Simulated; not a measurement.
# GeBaP2O8, revPBE: a self-consistent calculation at fixed positions

Program: an electronic-structure code (development build), plane waves with its own PAW datasets. The cell is a known structure type with other elements put in, at an estimated volume, with no exact symmetry. It was generated, and needn't be a real material.

## Input

Lengths are in Å, energies in eV and positions fractional. Keys for the starting density, mixing and convergence are left out.

```yaml
crystal:
  lattice:
    - [3.95912866, 2.56722566, 0.05638903]
    - [3.87697872, -2.43827806, 0.03801561]
    - [0.56417528, -0.01703872, -7.53952923]
  atoms:
    - { symbol: Ge, position: [0.956608, 0.008923, 0.996793] }
    - { symbol: Ba, position: [0.010507, 0.961386, 0.514903] }
    - { symbol: P, position: [0.376166, 0.380045, 0.789833] }
    - { symbol: P, position: [0.648677, 0.606102, 0.169817] }
    - { symbol: O, position: [0.199497, 0.247721, 0.925784] }
    - { symbol: O, position: [0.793737, 0.774828, 0.053627] }
    - { symbol: O, position: [0.298963, 0.322902, 0.608903] }
    - { symbol: O, position: [0.693953, 0.68487, 0.358958] }
    - { symbol: O, position: [0.751745, 0.22743, 0.822681] }
    - { symbol: O, position: [0.746929, 0.255671, 0.179819] }
    - { symbol: O, position: [0.285099, 0.790845, 0.188882] }
    - { symbol: O, position: [0.261016, 0.722761, 0.794564] }
kpoints:
  mp_grid: { grid: [4, 4, 3], shift: [0.0, 0.5, 0.5] }
magnetization:
  spin_polarized: false
scf:
  occupations: { method: fermi_dirac }
  lower_state_search: "off"
hamiltonian:
  pseudopotentials: { kind: paw }
  xc: revpbe
basis:
  ecutwfc: 420
```

## Result

- Free energy: -16324.1532 eV per cell, -1360.3461 eV per atom (its zero depends on the PAW datasets)
- Energy extrapolated to zero smearing: -16324.1532 eV per cell
- Valence electrons: 82
- k-points at the start of the run: 24
- Spin: not polarised

Electrons near each atom are the smooth valence density's integral over a sphere (radii in Å: Ge 1.40, Ba 1.40, P 1.39, O 0.95). The spheres may overlap, only waves up to 11 Å⁻¹ are summed, and the values aren't ionic charges.

| Atom | Electrons |
|---|---|
| Ge 1 | 15.50 |
| Ba 2 | 7.43 |
| P 3 | 10.21 |
| P 4 | 10.43 |
| O 5 | 5.96 |
| O 6 | 6.25 |
| O 7 | 5.95 |
| O 8 | 5.91 |
| O 9 | 6.01 |
| O 10 | 6.06 |
| O 11 | 5.89 |
| O 12 | 6.08 |

Long-wave Fourier components of the smooth valence density, as the integral over the cell of the density times exp(-iG·r), in electrons:

| h k l | d, Å | Re | Im |
|---|---|---|---|
| 0 0 1 | 7.546 | 18.7 | 1.34 |
| 1 0 0 | 4.279 | 10.8 | 2.83 |
| 0 1 0 | 4.152 | 9.72 | 0.42 |
| 1 1 0 | 3.909 | 18.2 | 2.43 |
| 0 0 2 | 3.773 | 4.81 | -1.04 |
| 1 0 1 | 3.769 | 22.8 | 7.50 |
| 0 1 1 | 3.699 | 21.6 | -2.53 |
| 1 0 -1 | 3.678 | -5.11 | 3.84 |
| 0 1 -1 | 3.579 | -3.49 | -1.12 |
| 1 1 1 | 3.563 | -1.24 | 1.78 |
| 1 1 -1 | 3.385 | 19.6 | -0.70 |
| 1 0 2 | 2.871 | 14.2 | 3.83 |
| 0 1 2 | 2.848 | 14.0 | -2.14 |
| 1 1 2 | 2.804 | -1.06 | 3.24 |

This state isn't known to be the ground state.
